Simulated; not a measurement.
# NS2Br6P, revPBE0: a self-consistent calculation at fixed positions

Program: an electronic-structure code (development build), plane waves with its own PAW datasets. The cell is a known structure type with other elements put in, then strained and with its atoms displaced. It was generated, and needn't be a real material.

## Input

Lengths are in Å, energies in eV and positions fractional. Keys for the starting density, mixing and convergence are left out.

```yaml
crystal:
  lattice:
    - [0.181044, 0.184921, 7.345855]
    - [4.782507, -4.235047, 3.68768]
    - [4.512318, 4.131115, -3.449557]
  atoms:
    - { symbol: "N", position: [0.006475, 0.505765, 0.516309] }
    - { symbol: S, position: [0.171934, 0.319377, 0.679761] }
    - { symbol: S, position: [0.813493, 0.690122, 0.313431] }
    - { symbol: Br, position: [0.276846, 0.721791, 0.297599] }
    - { symbol: Br, position: [0.705155, 0.281458, 0.698287] }
    - { symbol: P, position: [0.993562, 0.009934, 0.995617] }
    - { symbol: Br, position: [0.238529, 0.161787, 0.163175] }
    - { symbol: Br, position: [0.228647, 0.836319, 0.827358] }
    - { symbol: Br, position: [0.765231, 0.170776, 0.175365] }
    - { symbol: Br, position: [0.754373, 0.831919, 0.811578] }
kpoints:
  mp_grid: { grid: [2, 2, 2], shift: [0, 0, 0] }
magnetization:
  spin_polarized: false
scf:
  occupations: { method: methfessel_paxton, width: 0.0598 }
hamiltonian:
  pseudopotentials: { kind: paw }
  xc: revpbe0
basis:
  ecutwfc: 420
```

## Result

The hybrid ran on the mesh above. Its free energy and density were then corrected to a 3×3×3 mesh, by adding the change that a revPBE run showed between the two meshes.

- Free energy: -19679.7090 eV per cell, -1967.9709 eV per atom (its zero depends on the PAW datasets)
- Valence electrons: 64
- k-points at the start of the run: 8
- Spin: not polarised

Electrons near each atom are the smooth valence density's integral over a sphere (radii in Å: N 1.02, S 1.32, Br 1.40, P 1.39). The spheres may overlap, only waves up to 11 Å⁻¹ are summed, and the values aren't ionic charges.

| Atom | Electrons |
|---|---|
| N 1 | 5.15 |
| S 2 | 5.77 |
| S 3 | 5.35 |
| Br 4 | 6.03 |
| Br 5 | 6.05 |
| P 6 | 4.69 |
| Br 7 | 6.09 |
| Br 8 | 6.13 |
| Br 9 | 6.10 |
| Br 10 | 6.05 |

Long-wave Fourier components of the smooth valence density, as its integral over the cell times exp(-iG·r), in electrons:

| h k l | d, Å | Re | Im |
|---|---|---|---|
| 0 1 0 | 6.361 | 4.89 | 0.18 |
| 0 0 1 | 6.214 | 2.23 | 0.73 |
| 1 1 0 | 5.902 | 2.01 | 0.22 |
| 1 0 0 | 5.707 | 11.3 | 0.11 |
| 1 0 -1 | 5.616 | 1.93 | -0.76 |
| 1 1 -1 | 5.430 | 10.3 | -0.21 |
| 0 1 1 | 4.642 | 14.1 | -1.04 |
| 0 1 -1 | 4.271 | 11.3 | -0.30 |
| 2 1 -1 | 3.666 | 4.48 | 0.76 |
| 1 1 1 | 3.644 | 5.22 | -1.56 |
| 1 2 0 | 3.624 | 6.10 | -1.24 |
| 1 -1 -1 | 3.560 | 6.83 | -0.20 |
| 1 0 1 | 3.503 | -3.59 | -0.15 |
| 1 -1 0 | 3.489 | -3.80 | -0.16 |

This state isn't known to be the ground state.
